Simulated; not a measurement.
# AsLi6, r2SCAN: a self-consistent calculation at fixed positions

Program: an electronic-structure code (development build), plane waves with its own PAW datasets. The cell is a crystal's, with a point defect. It was generated, and needn't be a real material.

## Input

Lengths are in Å, energies in eV and positions fractional. Keys for the starting density, mixing and convergence are left out.

```yaml
crystal:
  lattice:
    - [2.19336, 3.829142, 0.003311]
    - [-2.216814, 3.842683, 0.004361]
    - [-0.00187, 0.007886, 7.871317]
  atoms:
    - { symbol: As, position: [0.339695, 0.321748, 0.255807] }
    - { symbol: Li, position: [0.008667, 0.997209, 0.258841] }
    - { symbol: Li, position: [0.99645, 0.991135, 0.745706] }
    - { symbol: Li, position: [0.362627, 0.284237, 0.593606] }
    - { symbol: Li, position: [0.662983, 0.632896, 0.094227] }
    - { symbol: Li, position: [0.326757, 0.336944, 0.876934] }
    - { symbol: Li, position: [0.676779, 0.664092, 0.400358] }
kpoints:
  mp_grid: { grid: [5, 5, 3], shift: [0.0, 0.5, 0.5] }
magnetization:
  spin_polarized: false
scf:
  occupations: { method: fermi_dirac }
  lower_state_search: "off"
hamiltonian:
  pseudopotentials: { kind: paw }
  xc: r2scan
basis:
  ecutwfc: 500
```

## Result

- Free energy: -6097.2381 eV per cell, -871.0340 eV per atom (its zero depends on the PAW datasets)
- Energy extrapolated to zero smearing: -6097.2054 eV per cell
- Valence electrons: 33
- k-points at the start of the run: 38
- Spin: not polarised

Electrons near each atom are the smooth valence density's integral over a sphere (radii in Å: As 1.40, Li 1.40). The spheres may overlap, only waves up to 11 Å⁻¹ are summed, and the values aren't ionic charges.

| Atom | Electrons |
|---|---|
| As 1 | 14.13 |
| Li 2 | 2.83 |
| Li 3 | 2.49 |
| Li 4 | 2.61 |
| Li 5 | 2.55 |
| Li 6 | 2.54 |
| Li 7 | 2.61 |

Long-wave Fourier components of the smooth valence density, as its integral over the cell times exp(-iG·r), in electrons:

| h k l | d, Å | Re | Im |
|---|---|---|---|
| 0 0 1 | 7.871 | -1.01 | -13.8 |
| 0 0 2 | 3.936 | -13.9 | 1.18 |
| 1 1 0 | 3.836 | -6.09 | 9.66 |
| 0 1 0 | 3.834 | -4.95 | -10.8 |
| 1 0 0 | 3.813 | -6.42 | -9.65 |
| 1 1 1 | 3.451 | 5.87 | 4.65 |
| 0 1 1 | 3.448 | -6.64 | 5.70 |
| 1 1 -1 | 3.446 | -4.43 | -6.00 |
| 0 1 -1 | 3.445 | 5.43 | -4.52 |
| 1 0 1 | 3.433 | -5.20 | 5.87 |
| 1 0 -1 | 3.431 | 5.83 | -5.22 |
| 1 1 2 | 2.750 | -0.26 | -9.15 |
| 0 1 2 | 2.748 | 0.14 | 8.07 |
| 1 1 -2 | 2.744 | 1.58 | -7.86 |

This state isn't known to be the ground state.
